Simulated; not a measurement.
# SrHGeGaPd4Nb2Sn2, r2SCAN: a self-consistent calculation at fixed positions

Program: an electronic-structure code (development build), plane waves with its own PAW datasets. The cell is a stack of two films. It was generated, and needn't be a real material.

## Input

Lengths are in Å, energies in eV and positions fractional. Keys for the starting density, mixing and convergence are left out.

```yaml
crystal:
  lattice:
    - [4.368916, -0.061321, 0.015222]
    - [0.066564, -4.822731, -0.042865]
    - [0.035881, 0.093084, 10.118274]
  atoms:
    - { symbol: Sr, position: [0.156903, 0.971456, 0.304982] }
    - { symbol: H, position: [0.082733, 0.861792, 0.060088] }
    - { symbol: Ge, position: [0.64012, 0.422086, 0.165689] }
    - { symbol: Ga, position: [0.121949, 0.519669, 0.083364] }
    - { symbol: Pd, position: [0.337989, 0.623806, 0.43861] }
    - { symbol: Pd, position: [0.851326, 0.124485, 0.762131] }
    - { symbol: Pd, position: [0.817701, 0.086553, 0.455269] }
    - { symbol: Pd, position: [0.315725, 0.620263, 0.77014] }
    - { symbol: Nb, position: [0.374657, 0.103398, 0.604944] }
    - { symbol: Nb, position: [0.915163, 0.581536, 0.901857] }
    - { symbol: Sn, position: [0.840467, 0.594257, 0.615733] }
    - { symbol: Sn, position: [0.279083, 0.128604, 0.9174] }
kpoints:
  mp_grid: { grid: [4, 4, 2], shift: [0.0, 0.5, 0.0] }
magnetization:
  spin_polarized: false
scf:
  occupations: { method: fermi_dirac }
  lower_state_search: "off"
hamiltonian:
  pseudopotentials: { kind: paw }
  xc: r2scan
basis:
  ecutwfc: 500
```

## Result

- Free energy: -60805.2302 eV per cell, -5067.1025 eV per atom (its zero depends on the PAW datasets)
- Energy extrapolated to zero smearing: -60805.1265 eV per cell
- Valence electrons: 164
- k-points at the start of the run: 16
- Spin: not polarised

Electrons near each atom are the smooth valence density's integral over a sphere (radii in Å: Sr 1.40, H 0.66, Ge 1.40, Ga 1.40, Pd 1.40, Nb 1.40, Sn 1.40). The spheres may overlap, only waves up to 11 Å⁻¹ are summed, and the values aren't ionic charges.

| Atom | Electrons |
|---|---|
| Sr 1 | 8.77 |
| H 2 | 0.68 |
| Ge 3 | 12.98 |
| Ga 4 | 13.11 |
| Pd 5 | 17.49 |
| Pd 6 | 17.69 |
| Pd 7 | 17.74 |
| Pd 8 | 17.80 |
| Nb 9 | 11.33 |
| Nb 10 | 12.05 |
| Sn 11 | 12.44 |
| Sn 12 | 12.51 |

Long-wave Fourier components of the smooth valence density, as its integral over the cell times exp(-iG·r), in electrons:

| h k l | d, Å | Re | Im |
|---|---|---|---|
| 0 0 1 | 10.117 | -11.8 | 26.0 |
| 0 0 2 | 5.058 | 1.66 | 7.22 |
| 0 1 0 | 4.821 | -14.4 | -2.81 |
| 0 1 -1 | 4.383 | -18.8 | -11.7 |
| 1 0 0 | 4.368 | 11.2 | -8.51 |
| 0 1 1 | 4.321 | -18.5 | -0.39 |
| 1 0 1 | 4.021 | 8.97 | -2.61 |
| 1 0 -1 | 3.999 | 9.13 | -15.0 |
| 0 1 -2 | 3.522 | 4.81 | -17.3 |
| 0 1 2 | 3.458 | -4.21 | 19.9 |
| 0 0 3 | 3.372 | -20.5 | -22.6 |
| 1 0 2 | 3.318 | 15.3 | -0.27 |
| 1 0 -2 | 3.294 | -9.87 | -8.98 |
| 1 1 0 | 3.283 | 23.6 | 7.45 |

This state isn't known to be the ground state.
